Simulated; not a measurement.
# Cl4H8, a composed functional: a self-consistent calculation at fixed positions

Program: an electronic-structure code (development build), plane waves with its own PAW datasets. The cell is a known structure type with other elements put in, then strained and with its atoms displaced. It was generated, and needn't be a real material.

## Input

Lengths are in Å, energies in eV and positions fractional. Keys for the starting density, mixing and convergence are left out.

```yaml
crystal:
  lattice:
    - [4.789836, 0.059782, 0.001946]
    - [0.076069, 6.207718, 0.009764]
    - [0.002141, 0.008443, 5.335767]
  atoms:
    - { symbol: Cl, position: [0.992718, 0.380473, 0.24625] }
    - { symbol: Cl, position: [0.497301, 0.120112, 0.746065] }
    - { symbol: Cl, position: [0.989332, 0.636224, 0.755324] }
    - { symbol: Cl, position: [0.519575, 0.874176, 0.249842] }
    - { symbol: H, position: [0.234561, 0.130556, 0.077648] }
    - { symbol: H, position: [0.251678, 0.37704, 0.586858] }
    - { symbol: H, position: [0.724281, 0.373559, 0.919689] }
    - { symbol: H, position: [0.757547, 0.127587, 0.417751] }
    - { symbol: H, position: [0.748317, 0.880377, 0.917501] }
    - { symbol: H, position: [0.753922, 0.62726, 0.427873] }
    - { symbol: H, position: [0.263142, 0.621955, 0.084001] }
    - { symbol: H, position: [0.242261, 0.862128, 0.594711] }
kpoints:
  mp_grid: { grid: [4, 3, 4], shift: [0.0, 0.5, 0.5] }
magnetization:
  spin_polarized: false
scf:
  occupations: { method: fermi_dirac, width: 0.1196 }
  lower_state_search: "off"
hamiltonian:
  pseudopotentials: { kind: paw }
  xc: { exchange: { rpw86: 0.53, b88: 0.47 }, correlation: pbe }
basis:
  ecutwfc: 420
```

## Result

- Free energy: -4474.3506 eV per cell, -372.8626 eV per atom (its zero depends on the PAW datasets)
- Energy extrapolated to zero smearing: -4474.2789 eV per cell
- Valence electrons: 36
- k-points at the start of the run: 24
- Spin: not polarised

Electrons near each atom are the smooth valence density's integral over a sphere (radii in Å: Cl 1.28, H 0.66). The spheres may overlap, only waves up to 11 Å⁻¹ are summed, and the values aren't ionic charges.

| Atom | Electrons |
|---|---|
| Cl 1 | 6.00 |
| Cl 2 | 6.01 |
| Cl 3 | 6.01 |
| Cl 4 | 6.02 |
| H 5 | 0.45 |
| H 6 | 0.45 |
| H 7 | 0.45 |
| H 8 | 0.45 |
| H 9 | 0.45 |
| H 10 | 0.45 |
| H 11 | 0.45 |
| H 12 | 0.45 |

Long-wave Fourier components of the smooth valence density, as its integral over the cell times exp(-iG·r), in electrons:

| h k l | d, Å | Re | Im |
|---|---|---|---|
| 0 1 0 | 6.206 | 0.19 | 0.55 |
| 0 0 1 | 5.336 | 0.23 | 0.10 |
| 1 0 0 | 4.789 | -0.04 | 1.11 |
| 0 1 1 | 4.052 | -0.46 | 0.51 |
| 0 1 -1 | 4.040 | 0.02 | -0.43 |
| 1 1 0 | 3.837 | -13.0 | 0.31 |
| 1 -1 0 | 3.747 | -11.7 | -0.14 |
| 1 0 1 | 3.565 | 0.71 | -0.13 |
| 1 0 -1 | 3.563 | -0.37 | 0.05 |
| 1 1 1 | 3.119 | -9.83 | 0.07 |
| 1 1 -1 | 3.112 | 9.83 | -0.26 |
| 0 2 0 | 3.103 | -0.26 | 0.05 |
| 1 -1 -1 | 3.068 | -10.5 | -0.16 |
| 1 -1 1 | 3.064 | 10.5 | 0.20 |

This state isn't known to be the ground state.
